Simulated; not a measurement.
# Au4In2S6, LDA: a self-consistent calculation at fixed positions

Program: an electronic-structure code (development build), plane waves with its own PAW datasets. The cell is a known structure type with other elements put in, then strained and with its atoms displaced. It was generated, and needn't be a real material.

## Input

Lengths are in Å, energies in eV and positions fractional. Keys for the starting density, mixing and convergence are left out.

```yaml
crystal:
  lattice:
    - [3.596012, 6.133495, 0.022292]
    - [3.531172, -6.096047, 0.076972]
    - [2.287924, 0.042287, -6.525712]
  atoms:
    - { symbol: Au, position: [0.039598, 0.920841, 0.958713] }
    - { symbol: Au, position: [0.943077, 0.110036, 0.450591] }
    - { symbol: Au, position: [0.761531, 0.261582, 0.933019] }
    - { symbol: Au, position: [0.256277, 0.761939, 0.435678] }
    - { symbol: In, position: [0.419618, 0.619833, 0.910993] }
    - { symbol: In, position: [0.587731, 0.428367, 0.484667] }
    - { symbol: S, position: [0.781872, 0.974029, 0.848028] }
    - { symbol: S, position: [0.998544, 0.843236, 0.354933] }
    - { symbol: S, position: [0.65153, 0.139082, 0.32329] }
    - { symbol: S, position: [0.135486, 0.642871, 0.837466] }
    - { symbol: S, position: [0.43616, 0.25325, 0.849433] }
    - { symbol: S, position: [0.30603, 0.452418, 0.377767] }
kpoints:
  mp_grid: { grid: [3, 3, 3], shift: [0.5, 0.0, 0.0] }
magnetization:
  spin_polarized: false
scf:
  occupations: { method: fermi_dirac }
  lower_state_search: "off"
hamiltonian:
  pseudopotentials: { kind: paw }
  xc: lda
basis:
  ecutwfc: 420
```

## Result

- Free energy: -67590.9863 eV per cell, -5632.5822 eV per atom (its zero depends on the PAW datasets)
- Energy extrapolated to zero smearing: -67590.8900 eV per cell
- Valence electrons: 138
- k-points at the start of the run: 14
- Spin: not polarised

Electrons near each atom are the smooth valence density's integral over a sphere (radii in Å: Au 1.40, In 1.40, S 1.32). The spheres may overlap, only waves up to 11 Å⁻¹ are summed, and the values aren't ionic charges.

| Atom | Electrons |
|---|---|
| Au 1 | 17.90 |
| Au 2 | 17.96 |
| Au 3 | 17.94 |
| Au 4 | 17.88 |
| In 5 | 11.55 |
| In 6 | 11.55 |
| S 7 | 5.56 |
| S 8 | 5.42 |
| S 9 | 5.21 |
| S 10 | 5.37 |
| S 11 | 5.32 |
| S 12 | 5.40 |

Long-wave Fourier components of the smooth valence density, as its integral over the cell times exp(-iG·r), in electrons:

| h k l | d, Å | Re | Im |
|---|---|---|---|
| 0 0 1 | 6.557 | -2.00 | 4.76 |
| 1 -1 0 | 6.114 | -3.85 | 3.82 |
| 1 0 0 | 5.933 | 13.4 | 0.76 |
| 0 1 0 | 5.898 | 12.4 | -1.34 |
| 1 0 1 | 5.191 | -3.06 | 7.43 |
| 0 1 1 | 5.136 | 6.38 | -6.33 |
| 1 -1 1 | 4.492 | -0.08 | -5.67 |
| 1 -1 -1 | 4.451 | -1.39 | -6.79 |
| 0 1 -1 | 3.889 | 0.99 | 2.39 |
| 1 0 -1 | 3.885 | 7.52 | 13.7 |
| 2 -1 0 | 3.501 | 7.79 | 0.30 |
| 1 1 1 | 3.489 | -4.52 | 6.42 |
| 1 -2 0 | 3.480 | 4.42 | 0.88 |
| 1 1 0 | 3.379 | 68.3 | 10.5 |

This state isn't known to be the ground state.
